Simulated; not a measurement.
# Tl3Lu, PBE: a self-consistent calculation at fixed positions

Program: an electronic-structure code (development build), plane waves with its own PAW datasets. The cell matches entry 1522815 of the Crystallography Open Database, at 1.046 times its volume per atom.

## Input

Lengths are in Å, energies in eV and positions fractional. Keys for the starting density, mixing and convergence are left out.

```yaml
crystal:
  lattice:
    - [4.708805, 0.0, 0.0]
    - [0.0, 4.708805, 0.0]
    - [0.0, 0.0, 4.708805]
  atoms:
    - { symbol: Tl, position: [0.0, 0.5, 0.5] }
    - { symbol: Tl, position: [0.5, 0.0, 0.5] }
    - { symbol: Tl, position: [0.5, 0.5, 0.0] }
    - { symbol: Lu, position: [0.0, 0.0, 0.0] }
kpoints:
  mp_grid: { grid: [4, 4, 4], shift: [0.0, 0.0, 0.0] }
magnetization:
  spin_polarized: false
scf:
  occupations: { method: fermi_dirac }
  lower_state_search: "off"
hamiltonian:
  pseudopotentials: { kind: paw }
  xc: pbe
basis:
  ecutwfc: 420
```

## Result

- Free energy: -49065.4586 eV per cell, -12266.3647 eV per atom (its zero depends on the PAW datasets)
- Energy extrapolated to zero smearing: -49065.4304 eV per cell
- Valence electrons: 64
- k-points at the start of the run: 10
- Spin: not polarised

Electrons near each atom are the smooth valence density's integral over a sphere (radii in Å: Tl 1.40, Lu 1.40). The spheres may overlap, only waves up to 11 Å⁻¹ are summed, and the values aren't ionic charges.

| Atom | Electrons |
|---|---|
| Tl 1 | 11.34 |
| Tl 2 | 11.34 |
| Tl 3 | 11.34 |
| Lu 4 | 22.75 |

Long-wave Fourier components of the smooth valence density, as its integral over the cell times exp(-iG·r), in electrons:

| h k l | d, Å | Re | Im |
|---|---|---|---|
| 0 0 1 | 4.709 | 11.1 | 0.00 |
| 0 1 0 | 4.709 | 11.1 | 0.00 |
| 1 0 0 | 4.709 | 11.1 | 0.00 |
| 0 1 1 | 3.330 | 10.4 | 0.00 |
| 0 1 -1 | 3.330 | 10.4 | 0.00 |
| 1 0 1 | 3.330 | 10.4 | 0.00 |
| 1 0 -1 | 3.330 | 10.4 | 0.00 |
| 1 1 0 | 3.330 | 10.4 | 0.00 |
| 1 -1 0 | 3.330 | 10.4 | 0.00 |
| 1 1 1 | 2.719 | 34.5 | 0.00 |
| 1 1 -1 | 2.719 | 34.5 | 0.00 |
| 1 -1 1 | 2.719 | 34.5 | 0.00 |
| 1 -1 -1 | 2.719 | 34.5 | 0.00 |
| 0 0 2 | 2.354 | 29.6 | 0.00 |

This state isn't known to be the ground state.
